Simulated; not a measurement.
# HfHg, PBE: a self-consistent calculation at fixed positions

Program: an electronic-structure code (development build), plane waves with its own PAW datasets. The system is an isolated atom, molecule or cluster in a periodic box.

## Input

Lengths are in Å, energies in eV and positions fractional. Keys for the starting density, mixing and convergence are left out.

```yaml
crystal:
  lattice:
    - [10.573239, 0.0, 0.0]
    - [0.0, 9.106786, 0.0]
    - [0.0, 0.0, 10.768782]
  atoms:
    - { symbol: Hf, position: [0.788737, 0.087922, 0.07808] }
    - { symbol: Hg, position: [0.112498, 0.13925, 0.215019] }
kpoints:
  mp_grid: { grid: [1, 1, 1], shift: [0.0, 0.0, 0.0] }
magnetization:
  spin_polarized: false
scf:
  occupations: { method: fermi_dirac }
  lower_state_search: "off"
hamiltonian:
  pseudopotentials: { kind: paw }
  xc: pbe
basis:
  ecutwfc: 420
```

## Result

- Free energy: -29527.9970 eV per cell, -14763.9985 eV per atom (its zero depends on the PAW datasets)
- Energy extrapolated to zero smearing: -29527.7485 eV per cell
- Valence electrons: 46
- k-points at the start of the run: 1
- Spin: not polarised

Electrons near each atom are the smooth valence density's integral over a sphere (radii in Å: Hf 1.40, Hg 1.40). The spheres may overlap, only waves up to 11 Å⁻¹ are summed, and the values aren't ionic charges.

| Atom | Electrons |
|---|---|
| Hf 1 | 23.65 |
| Hg 2 | 18.47 |

Long-wave Fourier components of the smooth valence density, as its integral over the cell times exp(-iG·r), in electrons:

| h k l | d, Å | Re | Im |
|---|---|---|---|
| 0 0 1 | 10.769 | 26.1 | -30.5 |
| 1 0 0 | 10.573 | 20.6 | 11.7 |
| 0 1 0 | 9.107 | 33.0 | -27.4 |
| 1 0 1 | 7.545 | 7.41 | 1.46 |
| 1 0 -1 | 7.545 | 8.89 | 34.3 |
| 0 1 1 | 6.954 | 0.80 | -34.8 |
| 0 1 -1 | 6.954 | 39.7 | 6.87 |
| 1 1 0 | 6.900 | 16.6 | -1.66 |
| 1 -1 0 | 6.900 | 10.7 | 25.5 |
| 1 1 1 | 5.810 | 4.75 | 2.74 |
| 1 1 -1 | 5.810 | 23.8 | 17.7 |
| 1 -1 1 | 5.810 | 10.7 | 6.21 |
| 1 -1 -1 | 5.810 | -15.4 | 33.3 |
| 0 0 2 | 5.384 | -3.06 | -25.8 |

This state isn't known to be the ground state.
